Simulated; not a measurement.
# YF6Cr, r2SCAN: a self-consistent calculation at fixed positions

Program: an electronic-structure code (development build), plane waves with its own PAW datasets. The cell is a known structure type with other elements put in, then strained and with its atoms displaced. It was generated, and needn't be a real material.

## Input

Lengths are in Å, energies in eV and positions fractional. Keys for the starting density, mixing and convergence are left out.

```yaml
crystal:
  lattice:
    - [3.511095, 2.036127, 2.275148]
    - [-3.503128, 2.027674, 2.270353]
    - [-0.003337, -4.058558, 2.268046]
  atoms:
    - { symbol: "Y", position: [0.491765, 0.500324, 0.508224] }
    - { symbol: F, position: [0.26392, 0.89135, 0.258808] }
    - { symbol: F, position: [0.26128, 0.271466, 0.893677] }
    - { symbol: F, position: [0.891654, 0.269517, 0.263652] }
    - { symbol: F, position: [0.748144, 0.115806, 0.7255] }
    - { symbol: F, position: [0.112296, 0.748792, 0.740368] }
    - { symbol: F, position: [0.745824, 0.727025, 0.113139] }
    - { symbol: Cr, position: [0.997849, 0.00841, 0.997515] }
kpoints:
  mp_grid: { grid: [4, 4, 4], shift: [0.5, 0.0, 0.0] }
magnetization:
  spin_polarized: true
scf:
  occupations: { method: fermi_dirac, width: 0.0305 }
hamiltonian:
  pseudopotentials: { kind: paw }
  xc: r2scan
basis:
  ecutwfc: 500
```

## Result

- Free energy: -12110.2481 eV per cell, -1513.7810 eV per atom (its zero depends on the PAW datasets)
- Energy extrapolated to zero smearing: -12110.2481 eV per cell
- Valence electrons: 67
- k-points at the start of the run: 32
- Spin: collinear
- Total spin moment of the cell: about 3.0 μB

Electrons near each atom are the smooth valence density's integral over a sphere (radii in Å: Y 1.40, F 0.96, Cr 1.40). The spheres may overlap, only waves up to 11 Å⁻¹ are summed, and the values aren't ionic charges. The spin moments are the program's own, from other spheres that don't overlap.

| Atom | Electrons | Spin moment, μB |
|---|---|---|
| Y 1 | 8.30 | 0.01 |
| F 2 | 6.80 | 0.03 |
| F 3 | 6.81 | 0.03 |
| F 4 | 6.80 | 0.03 |
| F 5 | 6.81 | 0.03 |
| F 6 | 6.81 | 0.03 |
| F 7 | 6.78 | 0.03 |
| Cr 8 | 16.10 | 2.19 |

Long-wave Fourier components of the smooth valence density, as its integral over the cell times exp(-iG·r), in electrons:

| h k l | d, Å | Re | Im |
|---|---|---|---|
| 1 0 0 | 4.543 | 12.7 | -0.30 |
| 0 0 1 | 4.537 | 11.7 | 0.26 |
| 0 1 0 | 4.532 | 11.2 | -0.74 |
| 1 0 -1 | 3.518 | 11.5 | -0.42 |
| 0 1 -1 | 3.510 | 10.4 | -0.52 |
| 1 -1 0 | 3.507 | 11.4 | 0.42 |
| 1 1 0 | 2.975 | 16.6 | -0.77 |
| 1 0 1 | 2.972 | 16.3 | -0.29 |
| 0 1 1 | 2.970 | 15.3 | 0.21 |
| 1 1 -1 | 2.782 | 13.1 | -2.30 |
| 1 -1 -1 | 2.776 | 14.1 | -1.04 |
| 1 -1 1 | 2.774 | 12.9 | 0.39 |
| 2 0 0 | 2.271 | -5.23 | 1.62 |
| 1 1 1 | 2.271 | -19.7 | 0.87 |

This state isn't known to be the ground state.
